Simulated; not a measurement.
# PbBa2Sb2, a composed functional: a self-consistent calculation at fixed positions

Program: an electronic-structure code (development build), plane waves with its own PAW datasets. The cell is a known structure type with other elements put in, then strained and with its atoms displaced. It was generated, and needn't be a real material.

## Input

Lengths are in Å, energies in eV and positions fractional. Keys for the starting density, mixing and convergence are left out.

```yaml
crystal:
  lattice:
    - [-2.346176, 3.857391, 5.180302]
    - [4.65896, -0.078641, 0.04487]
    - [2.22029, 3.743443, -5.152885]
  atoms:
    - { symbol: Pb, position: [0.005226, 0.994426, 0.012891] }
    - { symbol: Ba, position: [0.726207, 0.234338, 0.274304] }
    - { symbol: Ba, position: [0.26854, 0.764467, 0.70908] }
    - { symbol: Sb, position: [0.677466, 0.487571, 0.70264] }
    - { symbol: Sb, position: [0.291892, 0.47471, 0.291225] }
kpoints:
  mp_grid: { grid: [3, 4, 3], shift: [0.5, 0.5, 0.0] }
magnetization:
  spin_polarized: false
scf:
  occupations: { method: methfessel_paxton, width: 0.0224 }
  lower_state_search: "off"
hamiltonian:
  pseudopotentials: { kind: paw }
  xc:
    exchange: { pbe: { weight: 1.0, kappa: 0.678, mu: 0.1408 } }
    correlation: pbesol
basis:
  ecutwfc: 420
```

## Result

- Free energy: -36391.5407 eV per cell, -7278.3081 eV per atom (its zero depends on the PAW datasets)
- Energy extrapolated to zero smearing: -36391.5406 eV per cell
- Valence electrons: 64
- k-points at the start of the run: 18
- Spin: not polarised

Electrons near each atom are the smooth valence density's integral over a sphere (radii in Å: Pb 1.40, Ba 1.40, Sb 1.40). The spheres may overlap, only waves up to 11 Å⁻¹ are summed, and the values aren't ionic charges.

| Atom | Electrons |
|---|---|
| Pb 1 | 12.02 |
| Ba 2 | 7.36 |
| Ba 3 | 7.36 |
| Sb 4 | 13.10 |
| Sb 5 | 13.12 |

Long-wave Fourier components of the smooth valence density, as its integral over the cell times exp(-iG·r), in electrons:

| h k l | d, Å | Re | Im |
|---|---|---|---|
| 1 0 0 | 6.152 | 0.72 | -1.28 |
| 0 0 1 | 6.108 | 1.63 | -1.22 |
| 1 0 -1 | 5.188 | 23.1 | 2.88 |
| 0 1 0 | 4.278 | -11.3 | -2.31 |
| 1 -1 -1 | 4.219 | -9.63 | 0.95 |
| 1 -1 0 | 4.031 | 7.78 | -0.98 |
| 0 1 1 | 3.912 | 4.51 | -0.29 |
| 1 0 1 | 3.799 | 1.92 | -2.38 |
| 0 1 -1 | 3.202 | 21.0 | 1.13 |
| 2 -1 -1 | 3.164 | 23.3 | 0.17 |
| 2 0 -1 | 3.157 | 3.42 | -1.28 |
| 1 1 0 | 3.153 | 20.7 | 1.43 |
| 1 0 -2 | 3.139 | 7.83 | 0.44 |
| 1 -1 -2 | 3.095 | 16.9 | -0.07 |

This state isn't known to be the ground state.
